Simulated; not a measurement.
# Co3SmB2, r2SCAN: a self-consistent calculation at fixed positions

Program: an electronic-structure code (development build), plane waves with its own PAW datasets. The cell matches entry 1540132 of the Crystallography Open Database, at 1.022 times its volume per atom.

## Input

Lengths are in Å, energies in eV and positions fractional. Keys for the starting density, mixing and convergence are left out.

```yaml
crystal:
  lattice:
    - [5.14711006, 0.0, 0.0]
    - [-2.57355503, 4.45752825, 0.0]
    - [0.0, 0.0, 3.01675042]
  atoms:
    - { symbol: Co, position: [0.5, 0.0, 0.5] }
    - { symbol: Co, position: [0.5, 0.5, 0.5] }
    - { symbol: Co, position: [0.0, 0.5, 0.5] }
    - { symbol: Sm, position: [0.0, 0.0, 0.0] }
    - { symbol: B, position: [0.3333, 0.6667, 0.0] }
    - { symbol: B, position: [0.6666, 0.3333, 0.0] }
kpoints:
  mp_grid: { grid: [4, 4, 6], shift: [0.0, 0.0, 0.5] }
magnetization:
  spin_polarized: true
scf:
  occupations: { method: fermi_dirac, width: 0.0437 }
hamiltonian:
  pseudopotentials: { kind: paw }
  xc: r2scan
basis:
  ecutwfc: 500
```

## Result

- Free energy: -23967.5289 eV per cell, -3994.5882 eV per atom (its zero depends on the PAW datasets)
- Energy extrapolated to zero smearing: -23967.5199 eV per cell
- Valence electrons: 73
- k-points at the start of the run: 48 (the crystal's symmetry wasn't imposed)
- Spin: collinear
- Total spin moment of the cell: about 4.6 μB

Electrons near each atom are the smooth valence density's integral over a sphere (radii in Å: Co 1.39, Sm 1.40, B 1.15). The spheres may overlap, only waves up to 11 Å⁻¹ are summed, and the values aren't ionic charges. The spin moments are the program's own, from other spheres that don't overlap.

| Atom | Electrons | Spin moment, μB |
|---|---|---|
| Co 1 | 17.24 | 0.62 |
| Co 2 | 17.22 | -0.91 |
| Co 3 | 17.22 | -0.91 |
| Sm 4 | 13.86 | 5.39 |
| B 5 | 2.91 | 0.01 |
| B 6 | 2.91 | 0.01 |

Long-wave Fourier components of the smooth valence density, as its integral over the cell times exp(-iG·r), in electrons:

| h k l | d, Å | Re | Im |
|---|---|---|---|
| 0 1 0 | 4.457 | -5.08 | 0.00 |
| 1 0 0 | 4.457 | -5.10 | 0.00 |
| 1 -1 0 | 4.457 | -5.10 | 0.00 |
| 0 0 1 | 3.017 | -26.5 | 0.00 |
| 1 1 0 | 2.574 | -2.29 | 0.00 |
| 1 -2 0 | 2.574 | -2.29 | 0.00 |
| 2 -1 0 | 2.574 | -2.27 | 0.00 |
| 0 1 1 | 2.498 | 17.4 | 0.00 |
| 0 1 -1 | 2.498 | 17.4 | 0.00 |
| 1 0 1 | 2.498 | 17.4 | 0.00 |
| 1 0 -1 | 2.498 | 17.4 | 0.00 |
| 1 -1 1 | 2.498 | 17.4 | 0.00 |
| 1 -1 -1 | 2.498 | 17.4 | 0.00 |
| 0 2 0 | 2.229 | 36.6 | 0.00 |

This state isn't known to be the ground state. An open f shell has many self-consistent states, and a run often ends in a higher one.
